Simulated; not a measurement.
# YbBi2Mg2, PBE +U: a self-consistent calculation at fixed positions

Program: an electronic-structure code (development build), plane waves with its own PAW datasets. The cell is strained, with displaced atoms. It was generated, and needn't be a real material.

## Input

Lengths are in Å, energies in eV and positions fractional. Keys for the starting density, mixing and convergence are left out.

```yaml
crystal:
  lattice:
    - [2.356492, 4.186437, 0.100905]
    - [-2.279839, 4.142181, 0.095653]
    - [0.008498, 0.18359, 7.781762]
  atoms:
    - { symbol: Yb, position: [0.947406, 0.002095, 0.99674] }
    - { symbol: Bi, position: [0.639326, 0.732787, 0.238178] }
    - { symbol: Bi, position: [0.324914, 0.390672, 0.74948] }
    - { symbol: Mg, position: [0.650911, 0.688563, 0.645831] }
    - { symbol: Mg, position: [0.294784, 0.367395, 0.311638] }
kpoints:
  mp_grid: { grid: [5, 5, 3], shift: [0.0, 0.0, 0.0] }
magnetization:
  spin_polarized: true
scf:
  occupations: { method: fermi_dirac }
hamiltonian:
  pseudopotentials: { kind: paw }
  xc: pbe
  hubbard:
    projectors: all-electron-ortho-atomic
    sites: [{ species: Yb, l: f, u_eff: 4.08 }]
basis:
  ecutwfc: 420
```

## Result

- Free energy: -42437.3030 eV per cell, -8487.4606 eV per atom (its zero depends on the PAW datasets)
- Energy extrapolated to zero smearing: -42437.2986 eV per cell
- Valence electrons: 74
- k-points at the start of the run: 38
- Spin: collinear, with every site's spin moment under 0.01 μB

Electrons near each atom are the smooth valence density's integral over a sphere (radii in Å: Yb 1.40, Bi 1.40, Mg 1.40). The spheres may overlap, only waves up to 11 Å⁻¹ are summed, and the values aren't ionic charges.

| Atom | Electrons |
|---|---|
| Yb 1 | 22.08 |
| Bi 2 | 13.12 |
| Bi 3 | 13.07 |
| Mg 4 | 8.88 |
| Mg 5 | 8.95 |

Eigenvalues of the Hubbard occupation matrices (spin up; spin down):

- Yb 1 4f: 0.99 0.99 0.99 1.00 1.00 1.00 1.00; 0.99 0.99 0.99 1.00 1.00 1.00 1.00

Long-wave Fourier components of the smooth valence density, as its integral over the cell times exp(-iG·r), in electrons:

| h k l | d, Å | Re | Im |
|---|---|---|---|
| 0 0 1 | 7.775 | 14.1 | -0.70 |
| 1 1 0 | 4.160 | 0.18 | 8.82 |
| 1 0 0 | 4.082 | -0.23 | 3.74 |
| 0 1 0 | 4.018 | 1.60 | 4.98 |
| 0 0 2 | 3.888 | -8.94 | -2.89 |
| 1 1 1 | 3.742 | 15.5 | 12.3 |
| 1 0 1 | 3.651 | 24.4 | 6.04 |
| 0 1 1 | 3.601 | 26.3 | -5.16 |
| 1 1 -1 | 3.598 | 25.7 | 1.24 |
| 1 0 -1 | 3.578 | 16.2 | 4.90 |
| 0 1 -1 | 3.539 | 17.1 | 1.75 |
| 1 1 2 | 2.910 | 15.1 | 2.79 |
| 1 0 2 | 2.850 | 36.3 | 13.3 |
| 0 1 2 | 2.824 | 37.2 | -0.74 |

This state isn't known to be the ground state.
